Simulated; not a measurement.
# Co4B4Ho2, PBE: a self-consistent calculation at fixed positions

Program: an electronic-structure code (development build), plane waves with its own PAW datasets. The cell is strained, with displaced atoms. It was generated, and needn't be a real material.

## Input

Lengths are in Å, energies in eV and positions fractional. Keys for the starting density, mixing and convergence are left out.

```yaml
crystal:
  lattice:
    - [-1.781933, 1.814116, 4.699626]
    - [3.62476, 0.006069, 0.021048]
    - [0.012139, 7.294855, -0.010078]
  atoms:
    - { symbol: Co, position: [0.512385, 0.241364, 0.612934] }
    - { symbol: Co, position: [0.51864, 0.263023, 0.138576] }
    - { symbol: Co, position: [0.498123, 0.688603, 0.864487] }
    - { symbol: Co, position: [0.494872, 0.766124, 0.364948] }
    - { symbol: B, position: [0.772064, 0.376193, 0.310371] }
    - { symbol: B, position: [0.737145, 0.378069, 0.833903] }
    - { symbol: B, position: [0.252217, 0.639002, 0.188372] }
    - { symbol: B, position: [0.248431, 0.655935, 0.696983] }
    - { symbol: Ho, position: [0.043686, 0.994856, 0.004232] }
    - { symbol: Ho, position: [0.008356, 0.001547, 0.476653] }
kpoints:
  mp_grid: { grid: [4, 5, 3], shift: [0.0, 0.5, 0.5] }
magnetization:
  spin_polarized: false
scf:
  occupations: { method: fermi_dirac }
  lower_state_search: "off"
hamiltonian:
  pseudopotentials: { kind: paw }
  xc: pbe
basis:
  ecutwfc: 420
```

## Result

- Free energy: -43764.8883 eV per cell, -4376.4888 eV per atom (its zero depends on the PAW datasets)
- Energy extrapolated to zero smearing: -43764.1562 eV per cell
- Valence electrons: 122
- k-points at the start of the run: 31
- Spin: not polarised

Electrons near each atom are the smooth valence density's integral over a sphere (radii in Å: Co 1.39, B 1.15, Ho 1.40). The spheres may overlap, only waves up to 11 Å⁻¹ are summed, and the values aren't ionic charges.

| Atom | Electrons |
|---|---|
| Co 1 | 17.01 |
| Co 2 | 17.13 |
| Co 3 | 17.16 |
| Co 4 | 17.10 |
| B 5 | 2.79 |
| B 6 | 2.73 |
| B 7 | 2.79 |
| B 8 | 2.69 |
| Ho 9 | 19.06 |
| Ho 10 | 19.03 |

Long-wave Fourier components of the smooth valence density, as its integral over the cell times exp(-iG·r), in electrons:

| h k l | d, Å | Re | Im |
|---|---|---|---|
| 0 0 1 | 6.810 | -1.18 | -5.18 |
| 1 0 1 | 4.754 | 1.38 | -4.89 |
| 1 0 0 | 4.712 | -25.8 | -3.35 |
| 0 0 2 | 3.405 | 20.6 | 4.02 |
| 1 0 2 | 3.398 | 30.3 | -0.96 |
| 0 1 0 | 3.396 | 21.0 | -0.29 |
| 1 -1 0 | 3.370 | 24.5 | -6.29 |
| 1 0 -1 | 3.353 | 0.82 | -1.31 |
| 0 1 1 | 3.208 | -6.49 | -4.31 |
| 1 -1 1 | 3.188 | 3.87 | -1.07 |
| 0 1 -1 | 2.895 | -4.22 | 6.71 |
| 1 -1 -1 | 2.876 | 5.39 | -4.56 |
| 0 1 2 | 2.575 | -16.4 | -3.13 |
| 1 -1 2 | 2.567 | -18.1 | 0.57 |

This state isn't known to be the ground state.
